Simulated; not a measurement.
# TmAs, r2SCAN +U: a self-consistent calculation at fixed positions

Program: an electronic-structure code (development build), plane waves with its own PAW datasets. The cell is a slab in vacuum. It was generated, and needn't be a real material.

## Input

Lengths are in Å, energies in eV and positions fractional. Keys for the starting density, mixing and convergence are left out.

```yaml
crystal:
  lattice:
    - [4.081073, 0.0, 0.0]
    - [2.073302, 3.48472, 0.0]
    - [0.0, 0.0, 18.59695159]
  atoms:
    - { symbol: Tm, position: [0.249889, 0.258309, 0.54293584] }
    - { symbol: As, position: [0.608605, 0.59883, 0.45706416] }
kpoints:
  mp_grid: { grid: [5, 5, 1], shift: [0.5, 0.0, 0.0] }
magnetization:
  spin_polarized: false
scf:
  occupations: { method: fermi_dirac }
hamiltonian:
  pseudopotentials: { kind: paw }
  xc: r2scan
  hubbard:
    projectors: all-electron-ortho-atomic
    sites: [{ species: Tm, l: f, u: 6.52, j: 0.76 }]
efield:
  axis: 3
  dipole_correction: true
  amplitude: 0.016
basis:
  ecutwfc: 500
```

## Result

- Free energy: -17784.3789 eV per cell, -8892.1895 eV per atom (its zero depends on the PAW datasets)
- Energy extrapolated to zero smearing: -17784.3069 eV per cell
- Valence electrons: 38
- k-points at the start of the run: 13
- Spin: not polarised

Electrons near each atom are the smooth valence density's integral over a sphere (radii in Å: Tm 1.40, As 1.40). The spheres may overlap, only waves up to 11 Å⁻¹ are summed, and the values aren't ionic charges.

| Atom | Electrons |
|---|---|
| Tm 1 | 20.80 |
| As 2 | 13.90 |

Eigenvalues of the Hubbard occupation matrices (for one spin):

- Tm 1 4f: 0.31 1.00 1.00 1.00 1.00 1.00 1.00

Long-wave Fourier components of the smooth valence density, as its integral over the cell times exp(-iG·r), in electrons:

| h k l | d, Å | Re | Im |
|---|---|---|---|
| 0 0 1 | 18.597 | -36.2 | 2.01 |
| 0 0 2 | 9.299 | 31.0 | -3.73 |
| 0 0 3 | 6.199 | -23.6 | 5.01 |
| 0 0 4 | 4.649 | 15.1 | -5.83 |
| 0 0 5 | 3.719 | -6.59 | 6.14 |
| 1 1 0 | 3.536 | -14.1 | -9.92 |
| 1 0 0 | 3.507 | -8.62 | -10.0 |
| 0 1 0 | 3.485 | -9.91 | -10.5 |
| 1 1 1 | 3.474 | 10.5 | 4.21 |
| 1 1 -1 | 3.474 | 16.5 | 14.7 |
| 1 0 1 | 3.446 | 14.5 | 11.8 |
| 1 0 -1 | 3.446 | 1.94 | 7.40 |
| 0 1 1 | 3.425 | 15.6 | 12.1 |
| 0 1 -1 | 3.425 | 3.34 | 8.00 |

This state isn't known to be the ground state.
